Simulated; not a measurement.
# Cl2B5Pr4, a composed functional: a self-consistent calculation at fixed positions

Program: an electronic-structure code (development build), plane waves with its own PAW datasets. The cell is a crystal's, with a point defect. It was generated, and needn't be a real material.

## Input

Lengths are in Å, energies in eV and positions fractional. Keys for the starting density, mixing and convergence are left out.

```yaml
crystal:
  lattice:
    - [3.912771, 0.001835, 0.02471]
    - [-1.954796, 3.351532, -0.038685]
    - [0.097742, -0.120261, 15.759771]
  atoms:
    - { symbol: Cl, position: [0.961591, 0.934581, 0.491502] }
    - { symbol: Cl, position: [0.990306, 0.965072, 0.996528] }
    - { symbol: B, position: [0.610271, 0.787074, 0.253647] }
    - { symbol: B, position: [0.902313, 0.669168, 0.747399] }
    - { symbol: B, position: [0.143464, 0.781703, 0.245167] }
    - { symbol: B, position: [0.35159, 0.192994, 0.760894] }
    - { symbol: B, position: [0.170088, 0.261247, 0.250323] }
    - { symbol: Pr, position: [0.663598, 0.398284, 0.361751] }
    - { symbol: Pr, position: [0.296126, 0.639304, 0.859503] }
    - { symbol: Pr, position: [0.642134, 0.289215, 0.140172] }
    - { symbol: Pr, position: [0.318909, 0.678702, 0.616919] }
kpoints:
  mp_grid: { grid: [5, 5, 2], shift: [0.5, 0.0, 0.0] }
magnetization:
  spin_polarized: false
scf:
  occupations: { method: fermi_dirac }
  lower_state_search: "off"
hamiltonian:
  pseudopotentials: { kind: paw }
  xc:
    exchange: { pbe: { weight: 1.0, kappa: 0.774, mu: 0.2359 } }
    correlation: lyp
total_charge: 1
basis:
  ecutwfc: 420
```

## Result

- Free energy: -30741.6112 eV per cell, -2794.6919 eV per atom (its zero depends on the PAW datasets)
- Energy extrapolated to zero smearing: -30740.8620 eV per cell
- Valence electrons: 80
- k-points at the start of the run: 26
- Spin: not polarised

Electrons near each atom are the smooth valence density's integral over a sphere (radii in Å: Cl 1.28, B 1.15, Pr 1.40). The spheres may overlap, only waves up to 11 Å⁻¹ are summed, and the values aren't ionic charges.

| Atom | Electrons |
|---|---|
| Cl 1 | 6.29 |
| Cl 2 | 6.22 |
| B 3 | 3.00 |
| B 4 | 2.66 |
| B 5 | 3.02 |
| B 6 | 2.67 |
| B 7 | 2.99 |
| Pr 8 | 10.62 |
| Pr 9 | 10.53 |
| Pr 10 | 10.57 |
| Pr 11 | 10.40 |

Long-wave Fourier components of the smooth valence density, as its integral over the cell times exp(-iG·r), in electrons:

| h k l | d, Å | Re | Im |
|---|---|---|---|
| 0 0 1 | 15.757 | -1.28 | -4.29 |
| 0 0 2 | 7.879 | -6.24 | 1.11 |
| 0 0 3 | 5.253 | -3.25 | 4.65 |
| 0 0 4 | 3.939 | -9.95 | -3.13 |
| 1 0 0 | 3.381 | -3.16 | -2.44 |
| 1 -1 0 | 3.378 | -2.13 | -4.71 |
| 0 1 0 | 3.352 | -5.85 | 4.65 |
| 1 -1 1 | 3.315 | -13.5 | -1.65 |
| 1 0 1 | 3.308 | 16.1 | 1.31 |
| 1 0 -1 | 3.304 | -15.0 | -3.11 |
| 1 -1 -1 | 3.290 | 10.9 | 2.57 |
| 0 1 -1 | 3.289 | 15.7 | -2.62 |
| 0 1 1 | 3.268 | -11.4 | -4.35 |
| 0 0 5 | 3.151 | 4.54 | 0.45 |

This state isn't known to be the ground state.
